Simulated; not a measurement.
# FeI2, a composed functional: a self-consistent calculation at fixed positions

Program: an electronic-structure code (development build), plane waves with its own PAW datasets. The cell is a known structure type with other elements put in, at an estimated volume. It was generated, and needn't be a real material.

## Input

Lengths are in Å, energies in eV and positions fractional. Keys for the starting density, mixing and convergence are left out.

```yaml
crystal:
  lattice:
    - [4.090144, 0.0, 0.0]
    - [-2.045072, 3.542173, 0.0]
    - [0.0, 0.0, 6.705476]
  atoms:
    - { symbol: Fe, position: [0.0, 0.0, 0.0] }
    - { symbol: I, position: [0.33333, 0.66667, 0.25] }
    - { symbol: I, position: [0.66667, 0.33333, 0.75] }
kpoints:
  mp_grid: { grid: [5, 5, 3], shift: [0.0, 0.0, 0.0] }
magnetization:
  spin_polarized: false
scf:
  occupations: { method: fermi_dirac, width: 0.0143 }
  lower_state_search: "off"
hamiltonian:
  pseudopotentials: { kind: paw }
  xc:
    exchange: { pbe: { weight: 1.0, kappa: 0.721, mu: 0.2774 } }
    correlation: pbe
basis:
  ecutwfc: 420
```

## Result

- Free energy: -19621.4914 eV per cell, -6540.4971 eV per atom (its zero depends on the PAW datasets)
- Energy extrapolated to zero smearing: -19621.4914 eV per cell
- Valence electrons: 50
- k-points at the start of the run: 12
- Spin: not polarised

Electrons near each atom are the smooth valence density's integral over a sphere (radii in Å: Fe 1.40, I 1.40). The spheres may overlap, only waves up to 11 Å⁻¹ are summed, and the values aren't ionic charges.

| Atom | Electrons |
|---|---|
| Fe 1 | 15.10 |
| I 2 | 15.03 |
| I 3 | 15.03 |

Long-wave Fourier components of the smooth valence density, as its integral over the cell times exp(-iG·r), in electrons:

| h k l | d, Å | Re | Im |
|---|---|---|---|
| 0 0 1 | 6.705 | 14.8 | 0.00 |
| 0 1 0 | 3.542 | 0.93 | 0.00 |
| 1 0 0 | 3.542 | 0.93 | 0.00 |
| 1 -1 0 | 3.542 | 0.93 | 0.00 |
| 0 0 2 | 3.353 | -9.96 | 0.00 |
| 0 1 1 | 3.132 | 29.8 | 0.00 |
| 0 1 -1 | 3.132 | -6.46 | 0.00 |
| 1 0 1 | 3.132 | -6.46 | 0.00 |
| 1 0 -1 | 3.132 | 29.8 | 0.00 |
| 1 -1 1 | 3.132 | 29.8 | 0.00 |
| 1 -1 -1 | 3.132 | -6.46 | 0.00 |
| 0 1 2 | 2.435 | 18.1 | 0.00 |
| 0 1 -2 | 2.435 | 18.2 | 0.00 |
| 1 0 2 | 2.435 | 18.2 | 0.00 |

This state isn't known to be the ground state.
